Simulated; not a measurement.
# Ru3LuB2, r2SCAN: a self-consistent calculation at fixed positions

Program: an electronic-structure code (development build), plane waves with its own PAW datasets. The cell matches entry 4331427 of the Crystallography Open Database, at 0.972 times its volume per atom.

## Input

Lengths are in Å, energies in eV and positions fractional. Keys for the starting density, mixing and convergence are left out.

```yaml
crystal:
  lattice:
    - [2.693947, 4.66605, 0.0]
    - [-2.693947, 4.66605, 0.0]
    - [0.0, 0.0, 2.987661]
  atoms:
    - { symbol: Ru, position: [0.5, 0.5, 0.5] }
    - { symbol: Ru, position: [0.5, 0.0, 0.5] }
    - { symbol: Ru, position: [0.0, 0.5, 0.5] }
    - { symbol: Lu, position: [0.0, 0.0, 0.0] }
    - { symbol: B, position: [0.3333, 0.3334, 0.0] }
    - { symbol: B, position: [0.6666, 0.6667, 0.0] }
kpoints:
  mp_grid: { grid: [4, 4, 6], shift: [0.0, 0.0, 0.0] }
magnetization:
  spin_polarized: false
scf:
  occupations: { method: fermi_dirac, width: 0.0757 }
  lower_state_search: "off"
hamiltonian:
  pseudopotentials: { kind: paw }
  xc: r2scan
basis:
  ecutwfc: 500
```

## Result

- Free energy: -32731.9728 eV per cell, -5455.3288 eV per atom (its zero depends on the PAW datasets)
- Energy extrapolated to zero smearing: -32731.9359 eV per cell
- Valence electrons: 79
- k-points at the start of the run: 28
- Spin: not polarised

Electrons near each atom are the smooth valence density's integral over a sphere (radii in Å: Ru 1.40, Lu 1.40, B 1.15). The spheres may overlap, only waves up to 11 Å⁻¹ are summed, and the values aren't ionic charges.

| Atom | Electrons |
|---|---|
| Ru 1 | 15.68 |
| Ru 2 | 15.68 |
| Ru 3 | 15.68 |
| Lu 4 | 22.97 |
| B 5 | 3.29 |
| B 6 | 3.29 |

Long-wave Fourier components of the smooth valence density, as its integral over the cell times exp(-iG·r), in electrons:

| h k l | d, Å | Re | Im |
|---|---|---|---|
| 0 1 0 | 4.666 | 5.90 | 0.00 |
| 1 0 0 | 4.666 | 5.90 | 0.00 |
| 1 1 0 | 4.666 | 5.90 | 0.00 |
| 0 0 1 | 2.988 | -9.00 | 0.00 |
| 1 -1 0 | 2.694 | 9.49 | 0.00 |
| 1 2 0 | 2.694 | 9.49 | 0.00 |
| 2 1 0 | 2.694 | 9.49 | 0.00 |
| 0 1 1 | 2.516 | 22.3 | 0.00 |
| 0 1 -1 | 2.516 | 22.3 | 0.00 |
| 1 0 1 | 2.516 | 22.3 | 0.00 |
| 1 0 -1 | 2.516 | 22.3 | 0.00 |
| 1 1 1 | 2.516 | 22.3 | 0.00 |
| 1 1 -1 | 2.516 | 22.3 | 0.00 |
| 0 2 0 | 2.333 | 35.3 | 0.00 |

This state isn't known to be the ground state.
